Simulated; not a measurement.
# TmAg6Ge6Si, a composed functional: a self-consistent calculation at fixed positions

Program: an electronic-structure code (development build), plane waves with its own PAW datasets. The cell is a crystal's, with a point defect. It was generated, and needn't be a real material.

## Input

Lengths are in Å, energies in eV and positions fractional. Keys for the starting density, mixing and convergence are left out.

```yaml
crystal:
  lattice:
    - [2.79817, 4.923714, -0.025377]
    - [-2.771128, 4.908102, -0.044654]
    - [0.03009, -0.06311, 8.71579]
  atoms:
    - { symbol: Tm, position: [0.030325, 0.017235, 0.995521] }
    - { symbol: Ag, position: [0.539863, 0.461496, 0.203787] }
    - { symbol: Ag, position: [0.547681, 0.907694, 0.258] }
    - { symbol: Ag, position: [0.02507, 0.481992, 0.287453] }
    - { symbol: Ag, position: [0.01849, 0.495444, 0.736048] }
    - { symbol: Ag, position: [0.471297, 0.009707, 0.745514] }
    - { symbol: Ag, position: [0.464445, 0.506021, 0.758249] }
    - { symbol: Ge, position: [0.328962, 0.319097, 0.498308] }
    - { symbol: Ge, position: [0.676968, 0.632775, 0.517196] }
    - { symbol: Ge, position: [0.322821, 0.362685, 0.988884] }
    - { symbol: Ge, position: [0.658304, 0.625888, 0.002127] }
    - { symbol: Ge, position: [0.038508, 0.996268, 0.343503] }
    - { symbol: Ge, position: [0.961632, 0.97763, 0.644649] }
    - { symbol: Si, position: [0.969032, 0.734215, 0.463763] }
kpoints:
  mp_grid: { grid: [4, 4, 2], shift: [0.5, 0.5, 0.0] }
magnetization:
  spin_polarized: false
scf:
  occupations: { method: fermi_dirac }
  lower_state_search: standard
hamiltonian:
  pseudopotentials: { kind: paw }
  xc: { exchange: r2scan, correlation: pbe }
basis:
  ecutwfc: 500
```

## Result

- Free energy: -84983.6438 eV per cell, -6070.2603 eV per atom (its zero depends on the PAW datasets)
- Energy extrapolated to zero smearing: -84983.4364 eV per cell
- Valence electrons: 225
- k-points at the start of the run: 16
- Spin: not polarised

Electrons near each atom are the smooth valence density's integral over a sphere (radii in Å: Tm 1.40, Ag 1.40, Ge 1.40, Si 1.40). The spheres may overlap, only waves up to 11 Å⁻¹ are summed, and the values aren't ionic charges.

| Atom | Electrons |
|---|---|
| Tm 1 | 20.85 |
| Ag 2 | 18.41 |
| Ag 3 | 18.31 |
| Ag 4 | 18.68 |
| Ag 5 | 18.45 |
| Ag 6 | 18.25 |
| Ag 7 | 18.35 |
| Ge 8 | 13.34 |
| Ge 9 | 13.35 |
| Ge 10 | 13.09 |
| Ge 11 | 13.20 |
| Ge 12 | 13.28 |
| Ge 13 | 13.22 |
| Si 14 | 5.71 |

Long-wave Fourier components of the smooth valence density, as its integral over the cell times exp(-iG·r), in electrons:

| h k l | d, Å | Re | Im |
|---|---|---|---|
| 0 0 1 | 8.715 | 1.78 | 2.49 |
| 1 1 0 | 4.915 | -9.83 | -5.11 |
| 1 0 0 | 4.857 | -8.70 | -5.81 |
| 0 1 0 | 4.834 | -20.5 | 2.12 |
| 0 0 2 | 4.357 | -28.9 | -1.31 |
| 1 1 -1 | 4.308 | 31.5 | -6.60 |
| 1 1 1 | 4.255 | 10.5 | -9.46 |
| 0 1 -1 | 4.251 | -2.12 | -4.63 |
| 1 0 -1 | 4.245 | -15.5 | -1.54 |
| 1 0 1 | 4.241 | 2.80 | -5.28 |
| 0 1 1 | 4.204 | 4.27 | -5.08 |
| 1 1 -2 | 3.284 | 18.8 | 5.13 |
| 0 1 -2 | 3.258 | 8.16 | -9.37 |
| 1 0 -2 | 3.245 | 6.23 | -11.4 |

This state isn't known to be the ground state.
